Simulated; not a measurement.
# Bi2Na6, revPBE: a self-consistent calculation at fixed positions

Program: an electronic-structure code (development build), plane waves with its own PAW datasets. The cell is strained, with displaced atoms. It was generated, and needn't be a real material.

## Input

Lengths are in Å, energies in eV and positions fractional. Keys for the starting density, mixing and convergence are left out.

```yaml
crystal:
  lattice:
    - [5.453969, -0.058376, -0.014138]
    - [-2.77754, 4.785037, -0.027104]
    - [-0.025056, -0.069931, 9.451826]
  atoms:
    - { symbol: Bi, position: [0.293184, 0.625581, 0.262772] }
    - { symbol: Bi, position: [0.655473, 0.307002, 0.760387] }
    - { symbol: Na, position: [0.949627, 0.001694, 0.26917] }
    - { symbol: Na, position: [0.98437, 0.019982, 0.724269] }
    - { symbol: Na, position: [0.358921, 0.678572, 0.592555] }
    - { symbol: Na, position: [0.701682, 0.35319, 0.083211] }
    - { symbol: Na, position: [0.32084, 0.671019, 0.876184] }
    - { symbol: Na, position: [0.667993, 0.343444, 0.427047] }
kpoints:
  mp_grid: { grid: [4, 4, 2], shift: [0.5, 0.0, 0.0] }
magnetization:
  spin_polarized: false
scf:
  occupations: { method: fermi_dirac }
  lower_state_search: "off"
hamiltonian:
  pseudopotentials: { kind: paw }
  xc: revpbe
basis:
  ecutwfc: 420
```

## Result

- Free energy: -33748.0374 eV per cell, -4218.5047 eV per atom (its zero depends on the PAW datasets)
- Energy extrapolated to zero smearing: -33748.0342 eV per cell
- Valence electrons: 84
- k-points at the start of the run: 16
- Spin: not polarised

Electrons near each atom are the smooth valence density's integral over a sphere (radii in Å: Bi 1.40, Na 1.40). The spheres may overlap, only waves up to 11 Å⁻¹ are summed, and the values aren't ionic charges.

| Atom | Electrons |
|---|---|
| Bi 1 | 12.93 |
| Bi 2 | 12.97 |
| Na 3 | 8.29 |
| Na 4 | 8.29 |
| Na 5 | 8.28 |
| Na 6 | 8.25 |
| Na 7 | 8.25 |
| Na 8 | 8.25 |

Long-wave Fourier components of the smooth valence density, as its integral over the cell times exp(-iG·r), in electrons:

| h k l | d, Å | Re | Im |
|---|---|---|---|
| 0 0 1 | 9.451 | -3.95 | 2.57 |
| 1 -1 0 | 4.775 | -13.4 | 4.84 |
| 0 1 0 | 4.755 | -12.8 | -2.55 |
| 0 0 2 | 4.726 | -25.8 | 2.83 |
| 1 0 0 | 4.687 | -8.81 | 2.70 |
| 0 1 -1 | 4.273 | -6.30 | -5.16 |
| 1 -1 1 | 4.266 | 1.77 | -4.48 |
| 1 -1 -1 | 4.257 | -8.11 | -0.57 |
| 0 1 1 | 4.223 | 2.75 | 1.86 |
| 1 0 -1 | 4.219 | 4.11 | 6.33 |
| 1 0 1 | 4.179 | -2.38 | -3.53 |
| 0 1 -2 | 3.377 | -8.97 | 1.10 |
| 1 -1 2 | 3.363 | -8.69 | -10.4 |
| 1 -1 -2 | 3.354 | -8.39 | -5.75 |

This state isn't known to be the ground state.
